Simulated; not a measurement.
# Ni2Zn2, PBE: a self-consistent calculation at fixed positions

Program: an electronic-structure code (development build), plane waves with its own PAW datasets. The cell is strained, with displaced atoms. It was generated, and needn't be a real material.

## Input

Lengths are in Å, energies in eV and positions fractional. Keys for the starting density, mixing and convergence are left out.

```yaml
crystal:
  lattice:
    - [5.727583, 0.004438, 0.014885]
    - [0.002219, 2.839109, -0.005292]
    - [0.007442, -0.005292, 2.876807]
  atoms:
    - { symbol: Ni, position: [0.990928, 0.053098, 0.005908] }
    - { symbol: Ni, position: [0.486823, 0.9322, 0.919005] }
    - { symbol: Zn, position: [0.189719, 0.531021, 0.475807] }
    - { symbol: Zn, position: [0.767878, 0.522963, 0.557587] }
kpoints:
  mp_grid: { grid: [3, 6, 6], shift: [0.0, 0.0, 0.5] }
magnetization:
  spin_polarized: false
scf:
  occupations: { method: fermi_dirac }
  lower_state_search: "off"
hamiltonian:
  pseudopotentials: { kind: paw }
  xc: pbe
basis:
  ecutwfc: 420
```

## Result

- Free energy: -18317.3539 eV per cell, -4579.3385 eV per atom (its zero depends on the PAW datasets)
- Energy extrapolated to zero smearing: -18317.3233 eV per cell
- Valence electrons: 60
- k-points at the start of the run: 54
- Spin: not polarised

Electrons near each atom are the smooth valence density's integral over a sphere (radii in Å: Ni 1.38, Zn 1.40). The spheres may overlap, only waves up to 11 Å⁻¹ are summed, and the values aren't ionic charges.

| Atom | Electrons |
|---|---|
| Ni 1 | 18.13 |
| Ni 2 | 17.57 |
| Zn 3 | 11.82 |
| Zn 4 | 11.83 |

Long-wave Fourier components of the smooth valence density, as its integral over the cell times exp(-iG·r), in electrons:

| h k l | d, Å | Re | Im |
|---|---|---|---|
| 1 0 0 | 5.728 | 5.19 | 0.27 |
| 0 0 1 | 2.877 | 9.16 | 7.71 |
| 2 0 0 | 2.864 | 12.4 | -0.12 |
| 0 1 0 | 2.839 | 8.49 | 3.90 |
| 1 0 1 | 2.576 | -5.26 | -6.97 |
| 1 0 -1 | 2.565 | 1.27 | 6.41 |
| 1 1 0 | 2.545 | -2.21 | -9.38 |
| 1 -1 0 | 2.542 | -4.09 | 7.74 |
| 2 0 1 | 2.035 | 28.1 | 8.95 |
| 0 1 -1 | 2.025 | 33.0 | -4.76 |
| 2 0 -1 | 2.024 | 32.0 | 2.55 |
| 2 1 0 | 2.018 | 30.4 | 4.67 |
| 0 1 1 | 2.017 | 28.0 | 1.30 |
| 2 -1 0 | 2.015 | 29.7 | 6.53 |

This state isn't known to be the ground state.
